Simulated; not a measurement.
# Ni2Na3O4, a composed functional: a self-consistent calculation at fixed positions

Program: an electronic-structure code (development build), plane waves with its own PAW datasets. The cell is a crystal's, with a point defect. It was generated, and needn't be a real material.

## Input

Lengths are in Å, energies in eV and positions fractional. Keys for the starting density, mixing and convergence are left out.

```yaml
crystal:
  lattice:
    - [2.794837, 0.02587, 0.002885]
    - [1.350907, -4.805567, -0.097424]
    - [-0.00847, -0.161463, -8.251201]
  atoms:
    - { symbol: Ni, position: [0.043635, 0.779109, 0.021759] }
    - { symbol: Ni, position: [0.817975, 0.249817, 0.515598] }
    - { symbol: Na, position: [0.372559, 0.25583, 0.160473] }
    - { symbol: Na, position: [0.608458, 0.788479, 0.633166] }
    - { symbol: Na, position: [0.153496, 0.746462, 0.338138] }
    - { symbol: O, position: [0.490235, 0.04968, 0.419103] }
    - { symbol: O, position: [0.514734, 0.990059, 0.886771] }
    - { symbol: O, position: [0.253621, 0.435055, 0.580878] }
    - { symbol: O, position: [0.660144, 0.542436, 0.090816] }
kpoints:
  mp_grid: { grid: [5, 3, 1], shift: [0, 0, 0] }
magnetization:
  spin_polarized: false
scf:
  occupations: { method: fermi_dirac }
hamiltonian:
  pseudopotentials: { kind: paw }
  xc:
    exchange: hjs_pbesol
    correlation: pbesol
    exx: { coeff: 0.276, omega: 0.162 }
total_charge: -1
basis:
  ecutwfc: 420
```

## Result

The hybrid ran on the mesh above. Its free energy and density were then corrected to a 7×4×3 mesh, by adding the change that a PBEsol run showed between the two meshes.

- Free energy: -18309.7919 eV per cell, -2034.4213 eV per atom (its zero depends on the PAW datasets)
- Valence electrons: 88
- k-points at the start of the run: 8
- Spin: not polarised

Electrons near each atom are the smooth valence density's integral over a sphere (radii in Å: Ni 1.38, Na 1.40, O 0.95). The spheres may overlap, only waves up to 11 Å⁻¹ are summed, and the values aren't ionic charges.

| Atom | Electrons |
|---|---|
| Ni 1 | 18.28 |
| Ni 2 | 19.34 |
| Na 3 | 8.95 |
| Na 4 | 8.68 |
| Na 5 | 8.72 |
| O 6 | 5.85 |
| O 7 | 5.58 |
| O 8 | 5.86 |
| O 9 | 5.77 |

Long-wave Fourier components of the smooth valence density, as its integral over the cell times exp(-iG·r), in electrons:

| h k l | d, Å | Re | Im |
|---|---|---|---|
| 0 0 1 | 8.246 | -6.44 | -8.00 |
| 0 1 0 | 4.815 | 4.70 | 5.10 |
| 0 1 1 | 4.232 | 0.09 | 24.8 |
| 0 0 2 | 4.123 | 30.8 | -14.0 |
| 0 1 -1 | 4.087 | 1.98 | 19.1 |
| 0 1 2 | 3.196 | -2.77 | 11.7 |
| 0 1 -2 | 3.072 | 5.35 | -16.1 |
| 0 0 3 | 2.749 | 1.28 | 0.29 |
| 1 0 0 | 2.697 | 1.19 | 1.98 |
| 1 1 0 | 2.670 | 4.45 | 11.7 |
| 1 0 -1 | 2.573 | 13.7 | -6.56 |
| 1 0 1 | 2.554 | -4.46 | -13.7 |
| 1 1 1 | 2.548 | 3.45 | 5.91 |
| 1 1 -1 | 2.533 | -12.9 | 17.9 |

This state isn't known to be the ground state.
